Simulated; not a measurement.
# Bi2Cd2I2Se4, a composed functional: a self-consistent calculation at fixed positions

Program: an electronic-structure code (development build), plane waves with its own PAW datasets. The cell is strained, with displaced atoms. It was generated, and needn't be a real material.

## Input

Lengths are in Å, energies in eV and positions fractional. Keys for the starting density, mixing and convergence are left out.

```yaml
crystal:
  lattice:
    - [0.003944, 4.190222, -0.002768]
    - [6.846614, -2.088685, 0.00037]
    - [0.1585, 0.006878, -10.251499]
  atoms:
    - { symbol: Bi, position: [0.28717, 0.582071, 0.317132] }
    - { symbol: Bi, position: [0.695151, 0.402282, 0.703761] }
    - { symbol: Cd, position: [0.005936, 0.985842, 0.4856] }
    - { symbol: Cd, position: [0.968137, 0.999215, 0.995019] }
    - { symbol: I, position: [0.319796, 0.704529, 0.936458] }
    - { symbol: I, position: [0.595433, 0.264391, 0.076186] }
    - { symbol: Se, position: [0.905529, 0.816817, 0.24846] }
    - { symbol: Se, position: [0.102876, 0.171939, 0.749964] }
    - { symbol: Se, position: [0.335834, 0.70109, 0.553627] }
    - { symbol: Se, position: [0.615671, 0.283931, 0.453745] }
kpoints:
  mp_grid: { grid: [5, 3, 2], shift: [0.0, 0.5, 0.0] }
magnetization:
  spin_polarized: false
scf:
  occupations: { method: fermi_dirac }
  lower_state_search: "off"
hamiltonian:
  pseudopotentials: { kind: paw }
  xc:
    exchange: { pbe: { weight: 1.0, kappa: 0.912, mu: 0.1498 } }
    correlation: { pbe: { weight: 1.0, beta: 0.0833 } }
basis:
  ecutwfc: 420
```

## Result

- Free energy: -77518.8175 eV per cell, -7751.8817 eV per atom (its zero depends on the PAW datasets)
- Energy extrapolated to zero smearing: -77518.8159 eV per cell
- Valence electrons: 168
- k-points at the start of the run: 16
- Spin: not polarised

Electrons near each atom are the smooth valence density's integral over a sphere (radii in Å: Bi 1.40, Cd 1.40, I 1.40, Se 1.40). The spheres may overlap, only waves up to 11 Å⁻¹ are summed, and the values aren't ionic charges.

| Atom | Electrons |
|---|---|
| Bi 1 | 12.76 |
| Bi 2 | 12.74 |
| Cd 3 | 18.57 |
| Cd 4 | 18.62 |
| I 5 | 15.07 |
| I 6 | 15.09 |
| Se 7 | 15.03 |
| Se 8 | 15.06 |
| Se 9 | 15.00 |
| Se 10 | 14.95 |

Long-wave Fourier components of the smooth valence density, as its integral over the cell times exp(-iG·r), in electrons:

| h k l | d, Å | Re | Im |
|---|---|---|---|
| 0 0 1 | 10.252 | -9.61 | -0.98 |
| 0 1 0 | 6.848 | 14.4 | 0.20 |
| 0 1 1 | 5.736 | 26.6 | -2.81 |
| 0 1 -1 | 5.654 | -7.84 | 0.29 |
| 0 0 2 | 5.126 | 29.1 | 3.71 |
| 0 1 2 | 4.135 | 13.1 | 3.91 |
| 0 1 -2 | 4.073 | 35.7 | 1.90 |
| 1 0 0 | 4.009 | 14.4 | -5.06 |
| 1 -1 0 | 4.005 | 17.7 | -4.50 |
| 1 0 1 | 3.741 | 13.2 | 3.80 |
| 1 -1 -1 | 3.734 | 10.6 | 5.20 |
| 1 0 -1 | 3.726 | -7.21 | 2.25 |
| 1 -1 1 | 3.726 | -6.90 | 1.35 |
| 0 2 0 | 3.424 | -18.9 | -3.54 |

This state isn't known to be the ground state.
